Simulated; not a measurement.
# Ni2InLu, PBE: a self-consistent calculation at fixed positions

Program: an electronic-structure code (development build), plane waves with its own PAW datasets. The cell is disordered. It was generated, and needn't be a real material.

## Input

Lengths are in Å, energies in eV and positions fractional. Keys for the starting density, mixing and convergence are left out.

```yaml
crystal:
  lattice:
    - [4.563062, 0.235529, 0.0134]
    - [-0.249744, 4.134681, -0.095628]
    - [0.516556, 0.303843, 3.535456]
  atoms:
    - { symbol: Ni, position: [0.296958, 0.826842, 0.898305] }
    - { symbol: Ni, position: [0.310971, 0.198714, 0.352944] }
    - { symbol: In, position: [0.718365, 0.836322, 0.403804] }
    - { symbol: Lu, position: [0.885253, 0.35989, 0.902142] }
kpoints:
  mp_grid: { grid: [4, 4, 5], shift: [0.0, 0.0, 0.0] }
magnetization:
  spin_polarized: false
scf:
  occupations: { method: fermi_dirac, width: 0.0304 }
  lower_state_search: "off"
hamiltonian:
  pseudopotentials: { kind: paw }
  xc: pbe
basis:
  ecutwfc: 420
```

## Result

- Free energy: -32008.8402 eV per cell, -8002.2100 eV per atom (its zero depends on the PAW datasets)
- Energy extrapolated to zero smearing: -32008.8358 eV per cell
- Valence electrons: 74
- k-points at the start of the run: 42
- Spin: not polarised

Electrons near each atom are the smooth valence density's integral over a sphere (radii in Å: Ni 1.38, In 1.40, Lu 1.40). The spheres may overlap, only waves up to 11 Å⁻¹ are summed, and the values aren't ionic charges.

| Atom | Electrons |
|---|---|
| Ni 1 | 17.69 |
| Ni 2 | 17.72 |
| In 3 | 11.88 |
| Lu 4 | 23.11 |

Long-wave Fourier components of the smooth valence density, as its integral over the cell times exp(-iG·r), in electrons:

| h k l | d, Å | Re | Im |
|---|---|---|---|
| 1 0 0 | 4.516 | 3.09 | -6.33 |
| 0 1 0 | 4.137 | 4.17 | -8.29 |
| 0 0 1 | 3.539 | 11.1 | 2.95 |
| 1 -1 0 | 3.077 | -14.6 | -3.57 |
| 1 1 0 | 3.025 | -10.6 | -23.5 |
| 1 0 1 | 3.017 | 7.07 | 10.3 |
| 0 1 1 | 2.766 | -15.2 | -6.20 |
| 0 1 -1 | 2.619 | -2.63 | 9.07 |
| 1 0 -1 | 2.601 | 15.0 | -8.53 |
| 1 1 1 | 2.480 | 35.2 | -2.88 |
| 1 -1 1 | 2.397 | -34.3 | -23.7 |
| 2 0 0 | 2.258 | -21.1 | 26.1 |
| 1 -1 -1 | 2.253 | -25.1 | 25.5 |
| 1 1 -1 | 2.153 | 3.40 | -35.7 |

This state isn't known to be the ground state.
